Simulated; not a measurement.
# Se4Sb2As2, PBE: a self-consistent calculation at fixed positions

Program: an electronic-structure code (development build), plane waves with its own PAW datasets. The cell is a known structure type with other elements put in, then strained and with its atoms displaced. It was generated, and needn't be a real material.

## Input

Lengths are in Å, energies in eV and positions fractional. Keys for the starting density, mixing and convergence are left out.

```yaml
crystal:
  lattice:
    - [4.053805, 0.04474, -0.015501]
    - [0.048165, 4.310168, -0.015888]
    - [-0.0445, -0.042368, 11.506328]
  atoms:
    - { symbol: Se, position: [0.002086, 0.504211, 0.276592] }
    - { symbol: Se, position: [0.507552, 0.508286, 0.772936] }
    - { symbol: Se, position: [0.992803, 0.502834, 0.725781] }
    - { symbol: Se, position: [0.494533, 0.503678, 0.226065] }
    - { symbol: Sb, position: [0.996438, 0.010088, 0.001634] }
    - { symbol: Sb, position: [0.495782, 0.990231, 0.50235] }
    - { symbol: As, position: [0.494094, 0.500674, 0.998833] }
    - { symbol: As, position: [0.003078, 0.501563, 0.49924] }
kpoints:
  mp_grid: { grid: [5, 4, 2], shift: [0.0, 0.0, 0.5] }
magnetization:
  spin_polarized: false
scf:
  occupations: { method: gaussian, width: 0.2107 }
  lower_state_search: "off"
hamiltonian:
  pseudopotentials: { kind: paw }
  xc: pbe
basis:
  ecutwfc: 420
```

## Result

- Free energy: -44550.1626 eV per cell, -5568.7703 eV per atom (its zero depends on the PAW datasets)
- Energy extrapolated to zero smearing: -44550.1097 eV per cell
- Valence electrons: 124
- k-points at the start of the run: 20
- Spin: not polarised

Electrons near each atom are the smooth valence density's integral over a sphere (radii in Å: Se 1.40, Sb 1.40, As 1.40). The spheres may overlap, only waves up to 11 Å⁻¹ are summed, and the values aren't ionic charges.

| Atom | Electrons |
|---|---|
| Se 1 | 15.62 |
| Se 2 | 15.65 |
| Se 3 | 15.65 |
| Se 4 | 15.60 |
| Sb 5 | 12.91 |
| Sb 6 | 12.92 |
| As 7 | 13.91 |
| As 8 | 13.93 |

Long-wave Fourier components of the smooth valence density, as its integral over the cell times exp(-iG·r), in electrons:

| h k l | d, Å | Re | Im |
|---|---|---|---|
| 0 0 1 | 11.506 | -0.38 | 0.15 |
| 0 0 2 | 5.753 | -2.35 | -0.08 |
| 0 1 0 | 4.309 | -53.3 | 1.69 |
| 1 0 0 | 4.053 | 0.01 | -0.14 |
| 0 1 -1 | 4.045 | 0.58 | -1.37 |
| 0 1 1 | 4.026 | 0.04 | -1.40 |
| 0 0 3 | 3.835 | 0.82 | -0.12 |
| 1 0 -1 | 3.832 | -7.73 | 0.66 |
| 1 0 1 | 3.814 | -11.1 | -0.11 |
| 0 1 -2 | 3.461 | 42.6 | -0.26 |
| 0 1 2 | 3.437 | 42.2 | -2.14 |
| 1 0 -2 | 3.325 | 0.24 | -1.64 |
| 1 0 2 | 3.301 | 0.12 | -0.64 |
| 1 1 0 | 2.986 | -0.02 | -1.35 |

This state isn't known to be the ground state.
